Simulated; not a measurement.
# Ba2Si2Zn2, r2SCAN: a self-consistent calculation at fixed positions

Program: an electronic-structure code (development build), plane waves with its own PAW datasets. The cell is strained, with displaced atoms. It was generated, and needn't be a real material.

## Input

Lengths are in Å, energies in eV and positions fractional. Keys for the starting density, mixing and convergence are left out.

```yaml
crystal:
  lattice:
    - [2.180185, 3.744351, 0.000357]
    - [-2.143503, 3.723173, -0.002601]
    - [0.006529, -0.00286, 9.371854]
  atoms:
    - { symbol: Ba, position: [0.078266, 0.956099, 0.989477] }
    - { symbol: Ba, position: [0.954779, 0.027113, 0.513266] }
    - { symbol: Si, position: [0.313825, 0.381427, 0.252019] }
    - { symbol: Si, position: [0.610423, 0.686127, 0.729553] }
    - { symbol: Zn, position: [0.32082, 0.319907, 0.723247] }
    - { symbol: Zn, position: [0.634475, 0.715302, 0.250323] }
kpoints:
  mp_grid: { grid: [5, 5, 2], shift: [0.0, 0.0, 0.5] }
magnetization:
  spin_polarized: false
scf:
  occupations: { method: methfessel_paxton, width: 0.0431 }
  lower_state_search: "off"
hamiltonian:
  pseudopotentials: { kind: paw }
  xc: r2scan
basis:
  ecutwfc: 500
```

## Result

- Free energy: -19860.4357 eV per cell, -3310.0726 eV per atom (its zero depends on the PAW datasets)
- Energy extrapolated to zero smearing: -19860.4354 eV per cell
- Valence electrons: 52
- k-points at the start of the run: 25
- Spin: not polarised

Electrons near each atom are the smooth valence density's integral over a sphere (radii in Å: Ba 1.40, Si 1.40, Zn 1.40). The spheres may overlap, only waves up to 11 Å⁻¹ are summed, and the values aren't ionic charges.

| Atom | Electrons |
|---|---|
| Ba 1 | 7.39 |
| Ba 2 | 7.45 |
| Si 3 | 3.29 |
| Si 4 | 3.40 |
| Zn 5 | 11.45 |
| Zn 6 | 11.36 |

Long-wave Fourier components of the smooth valence density, as the integral over the cell of the density times exp(-iG·r), in electrons:

| h k l | d, Å | Re | Im |
|---|---|---|---|
| 0 0 1 | 9.372 | -2.49 | 1.10 |
| 0 0 2 | 4.686 | -12.7 | -4.16 |
| 1 0 0 | 3.758 | -3.60 | -2.91 |
| 1 1 0 | 3.734 | -3.17 | -0.88 |
| 0 1 0 | 3.726 | 1.22 | 1.64 |
| 1 0 1 | 3.489 | 12.9 | 0.13 |
| 1 0 -1 | 3.487 | -11.9 | -4.17 |
| 1 1 -1 | 3.469 | 12.1 | -2.75 |
| 1 1 1 | 3.468 | -10.2 | -2.04 |
| 0 1 -1 | 3.464 | -13.7 | 3.74 |
| 0 1 1 | 3.460 | 15.0 | 2.41 |
| 0 0 3 | 3.124 | 4.67 | 2.77 |
| 1 0 2 | 2.933 | 14.1 | 1.76 |
| 1 0 -2 | 2.930 | 18.0 | -0.65 |

This state isn't known to be the ground state.
